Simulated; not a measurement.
# PuO2, PBE: a self-consistent calculation at fixed positions

Program: an electronic-structure code (development build), plane waves with its own PAW datasets. The cell is a known structure type with other elements put in, at an estimated volume. It was generated, and needn't be a real material.

## Input

Lengths are in Å, energies in eV and positions fractional. Keys for the starting density, mixing and convergence are left out.

```yaml
crystal:
  lattice:
    - [0.0, 2.70495336, 2.70495336]
    - [2.70495336, 0.0, 2.70495336]
    - [2.70495336, 2.70495336, 0.0]
  atoms:
    - { symbol: Pu, position: [0.0, 0.0, 0.0], spin: 4.0 }
    - { symbol: O, position: [0.25, 0.25, 0.25] }
    - { symbol: O, position: [0.75, 0.75, 0.75] }
kpoints:
  mp_grid: { grid: [6, 6, 6], shift: [0.0, 0.0, 0.0] }
magnetization:
  spin_polarized: true
scf:
  occupations: { method: fermi_dirac }
hamiltonian:
  pseudopotentials: { kind: paw }
  xc: pbe
basis:
  ecutwfc: 420
```

## Result

- Free energy: -16211.1946 eV per cell, -5403.7315 eV per atom (its zero depends on the PAW datasets)
- Energy extrapolated to zero smearing: -16211.1420 eV per cell
- Valence electrons: 28
- k-points at the start of the run: 16
- Spin: collinear
- Total spin moment of the cell: about 4.0 μB

Electrons near each atom are the smooth valence density's integral over a sphere (radii in Å: Pu 1.40, O 0.95). The spheres may overlap, only waves up to 11 Å⁻¹ are summed, and the values aren't ionic charges. The spin moments are the program's own, from other spheres that don't overlap.

| Atom | Electrons | Spin moment, μB |
|---|---|---|
| Pu 1 | 13.30 | 3.76 |
| O 2 | 5.70 | -0.13 |
| O 3 | 5.70 | -0.13 |

Long-wave Fourier components of the smooth valence density, as the integral over the cell of the density times exp(-iG·r), in electrons:

| h k l | d, Å | Re | Im |
|---|---|---|---|
| 0 0 1 | 3.123 | 7.82 | 0.00 |
| 0 1 0 | 3.123 | 7.82 | 0.00 |
| 1 0 0 | 3.123 | 7.82 | 0.00 |
| 1 1 1 | 3.123 | 7.82 | 0.00 |
| 0 1 1 | 2.705 | -2.01 | 0.00 |
| 1 0 1 | 2.705 | -2.01 | 0.00 |
| 1 1 0 | 2.705 | -2.01 | 0.00 |
| 0 1 -1 | 1.913 | 8.72 | 0.00 |
| 1 0 -1 | 1.913 | 8.72 | 0.00 |
| 1 1 2 | 1.913 | 8.72 | 0.00 |
| 1 -1 0 | 1.913 | 8.72 | 0.00 |
| 1 2 1 | 1.913 | 8.72 | 0.00 |
| 2 1 1 | 1.913 | 8.72 | 0.00 |
| 0 1 2 | 1.631 | 1.69 | 0.00 |

This state isn't known to be the ground state. An open f shell has many self-consistent states, and a run often ends in a higher one.
